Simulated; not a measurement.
# La3Mg3Tl3, HSE06: a self-consistent calculation at fixed positions

Program: an electronic-structure code (development build), plane waves with its own PAW datasets. The cell is strained, with displaced atoms. It was generated, and needn't be a real material.

## Input

Lengths are in Å, energies in eV and positions fractional. Keys for the starting density, mixing and convergence are left out.

```yaml
crystal:
  lattice:
    - [7.971536, 0.002204, 0.027286]
    - [-3.983859, 6.871133, -0.040139]
    - [0.016688, -0.018712, 4.792673]
  atoms:
    - { symbol: La, position: [0.448922, 0.010318, 0.996369] }
    - { symbol: La, position: [0.578565, 0.563483, 0.023483] }
    - { symbol: La, position: [0.999305, 0.41974, 0.012846] }
    - { symbol: Mg, position: [0.752464, 0.989827, 0.569233] }
    - { symbol: Mg, position: [0.256825, 0.253514, 0.442774] }
    - { symbol: Mg, position: [0.030683, 0.766853, 0.449376] }
    - { symbol: Tl, position: [0.982305, 0.003059, 0.001925] }
    - { symbol: Tl, position: [0.677277, 0.350461, 0.459617] }
    - { symbol: Tl, position: [0.33416, 0.67222, 0.489693] }
kpoints:
  mp_grid: { grid: [2, 2, 2], shift: [0, 0, 0] }
magnetization:
  spin_polarized: false
scf:
  occupations: { method: methfessel_paxton, width: 0.0408 }
hamiltonian:
  pseudopotentials: { kind: paw }
  xc: hse06
basis:
  ecutwfc: 420
```

## Result

The hybrid ran on the mesh above. Its free energy and density were then corrected to a 3×3×4 mesh, by adding the change that a PBE run showed between the two meshes.

- Free energy: -58882.2780 eV per cell, -6542.4753 eV per atom (its zero depends on the PAW datasets)
- Valence electrons: 102
- k-points at the start of the run: 8
- Spin: not polarised

Electrons near each atom are the smooth valence density's integral over a sphere (radii in Å: La 1.40, Mg 1.40, Tl 1.40). The spheres may overlap, only waves up to 11 Å⁻¹ are summed, and the values aren't ionic charges.

| Atom | Electrons |
|---|---|
| La 1 | 8.10 |
| La 2 | 8.13 |
| La 3 | 8.12 |
| Mg 4 | 8.90 |
| Mg 5 | 8.86 |
| Mg 6 | 8.85 |
| Tl 7 | 11.43 |
| Tl 8 | 11.51 |
| Tl 9 | 11.47 |

Long-wave Fourier components of the smooth valence density, as its integral over the cell times exp(-iG·r), in electrons:

| h k l | d, Å | Re | Im |
|---|---|---|---|
| 1 0 0 | 6.897 | 1.93 | 1.34 |
| 1 -1 0 | 6.894 | 1.94 | 0.99 |
| 0 1 0 | 6.872 | 2.12 | -0.21 |
| 0 0 1 | 4.793 | -12.4 | -6.82 |
| 2 -1 0 | 3.986 | 10.7 | -2.91 |
| 1 1 0 | 3.973 | 13.8 | 6.06 |
| 1 -2 0 | 3.971 | 12.3 | 9.71 |
| 1 -1 1 | 3.953 | -1.71 | 0.12 |
| 0 1 -1 | 3.945 | 7.51 | -8.51 |
| 1 0 1 | 3.939 | 0.59 | 2.57 |
| 1 0 -1 | 3.932 | 9.85 | 4.42 |
| 1 -1 -1 | 3.917 | 12.6 | 3.38 |
| 0 1 1 | 3.917 | 4.01 | 3.44 |
| 2 0 0 | 3.449 | 2.32 | -0.68 |

This state isn't known to be the ground state.
